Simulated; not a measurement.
# Y6Pt12GeSrP2O8, r2SCAN: a self-consistent calculation at fixed positions

Program: an electronic-structure code (development build), plane waves with its own PAW datasets. The cell is a stack of two films. It was generated, and needn't be a real material.

## Input

Lengths are in Å, energies in eV and positions fractional. Keys for the starting density, mixing and convergence are left out.

```yaml
crystal:
  lattice:
    - [5.066733, -0.016736, 0.05289]
    - [0.196314, 7.49381, -0.039982]
    - [0.143253, -0.077071, 13.372719]
  atoms:
    - { symbol: "Y", position: [0.88278, 0.065676, 0.162355] }
    - { symbol: "Y", position: [0.39419, 0.57021, 0.375396] }
    - { symbol: "Y", position: [0.895485, 0.07369, 0.592533] }
    - { symbol: "Y", position: [0.393578, 0.3169, 0.160432] }
    - { symbol: "Y", position: [0.887794, 0.818427, 0.371087] }
    - { symbol: "Y", position: [0.383491, 0.317017, 0.587019] }
    - { symbol: Pt, position: [0.133848, 0.690948, 0.15827] }
    - { symbol: Pt, position: [0.637621, 0.192395, 0.371924] }
    - { symbol: Pt, position: [0.141068, 0.69326, 0.59055] }
    - { symbol: Pt, position: [0.649358, 0.688019, 0.160534] }
    - { symbol: Pt, position: [0.15191, 0.195174, 0.374278] }
    - { symbol: Pt, position: [0.637546, 0.688195, 0.588644] }
    - { symbol: Pt, position: [0.893, 0.448644, 0.051559] }
    - { symbol: Pt, position: [0.401746, 0.946609, 0.267145] }
    - { symbol: Pt, position: [0.880958, 0.439579, 0.479366] }
    - { symbol: Pt, position: [0.394025, 0.943392, 0.055929] }
    - { symbol: Pt, position: [0.88537, 0.44318, 0.273341] }
    - { symbol: Pt, position: [0.387741, 0.947097, 0.480043] }
    - { symbol: Ge, position: [0.465047, 0.576159, 0.820101] }
    - { symbol: Sr, position: [0.462324, 0.077842, 0.816456] }
    - { symbol: P, position: [0.982583, 0.380122, 0.92233] }
    - { symbol: P, position: [0.95051, 0.779371, 0.713942] }
    - { symbol: O, position: [0.808457, 0.534298, 0.885444] }
    - { symbol: O, position: [0.12976, 0.62602, 0.752522] }
    - { symbol: O, position: [0.912597, 0.183826, 0.907191] }
    - { symbol: O, position: [0.030276, 0.971358, 0.728135] }
    - { symbol: O, position: [0.598108, 0.403578, 0.740854] }
    - { symbol: O, position: [0.641044, 0.766444, 0.751665] }
    - { symbol: O, position: [0.340701, 0.77613, 0.900279] }
    - { symbol: O, position: [0.289713, 0.398352, 0.88585] }
kpoints:
  mp_grid: { grid: [4, 3, 2], shift: [0.0, 0.5, 0.5] }
magnetization:
  spin_polarized: false
scf:
  occupations: { method: cold, width: 0.1119 }
  lower_state_search: "off"
hamiltonian:
  pseudopotentials: { kind: paw }
  xc: r2scan
basis:
  ecutwfc: 500
```

## Result

- Free energy: -187536.9555 eV per cell, -6251.2318 eV per atom (its zero depends on the PAW datasets)
- Energy extrapolated to zero smearing: -187536.9577 eV per cell
- Valence electrons: 364
- k-points at the start of the run: 12
- Spin: not polarised

Electrons near each atom are the smooth valence density's integral over a sphere (radii in Å: Y 1.40, Pt 1.40, Ge 1.40, Sr 1.40, P 1.39, O 0.95). The spheres may overlap, only waves up to 11 Å⁻¹ are summed, and the values aren't ionic charges.

| Atom | Electrons |
|---|---|
| Y 1 | 8.84 |
| Y 2 | 8.91 |
| Y 3 | 9.02 |
| Y 4 | 8.83 |
| Y 5 | 8.89 |
| Y 6 | 8.89 |
| Pt 7 | 17.24 |
| Pt 8 | 17.36 |
| Pt 9 | 17.67 |
| Pt 10 | 17.32 |
| Pt 11 | 17.36 |
| Pt 12 | 17.29 |
| Pt 13 | 17.69 |
| Pt 14 | 17.21 |
| Pt 15 | 17.18 |
| Pt 16 | 16.87 |
| Pt 17 | 17.21 |
| Pt 18 | 17.14 |
| Ge 19 | 14.35 |
| Sr 20 | 7.99 |
| P 21 | 9.73 |
| P 22 | 9.17 |
| O 23 | 5.93 |
| O 24 | 5.93 |
| O 25 | 5.85 |
| O 26 | 5.99 |
| O 27 | 5.72 |
| O 28 | 5.89 |
| O 29 | 5.59 |
| O 30 | 5.90 |

Long-wave Fourier components of the smooth valence density, as its integral over the cell times exp(-iG·r), in electrons:

| h k l | d, Å | Re | Im |
|---|---|---|---|
| 0 0 1 | 13.370 | -32.1 | -42.3 |
| 0 1 0 | 7.494 | -23.6 | 26.3 |
| 0 0 2 | 6.685 | -7.27 | -7.09 |
| 0 1 -1 | 6.569 | 5.82 | 20.1 |
| 0 1 1 | 6.506 | -30.4 | -9.23 |
| 1 0 0 | 5.065 | -10.4 | -0.63 |
| 0 1 -2 | 5.017 | -50.9 | -16.7 |
| 0 1 2 | 4.961 | 53.3 | -8.65 |
| 1 0 1 | 4.770 | 1.51 | -10.2 |
| 1 0 -1 | 4.703 | -6.15 | 5.40 |
| 0 0 3 | 4.457 | -28.1 | -5.41 |
| 1 1 0 | 4.242 | -16.8 | -49.0 |
| 1 -1 0 | 4.152 | -43.0 | -15.8 |
| 1 0 2 | 4.079 | 15.0 | -14.2 |

This state isn't known to be the ground state.
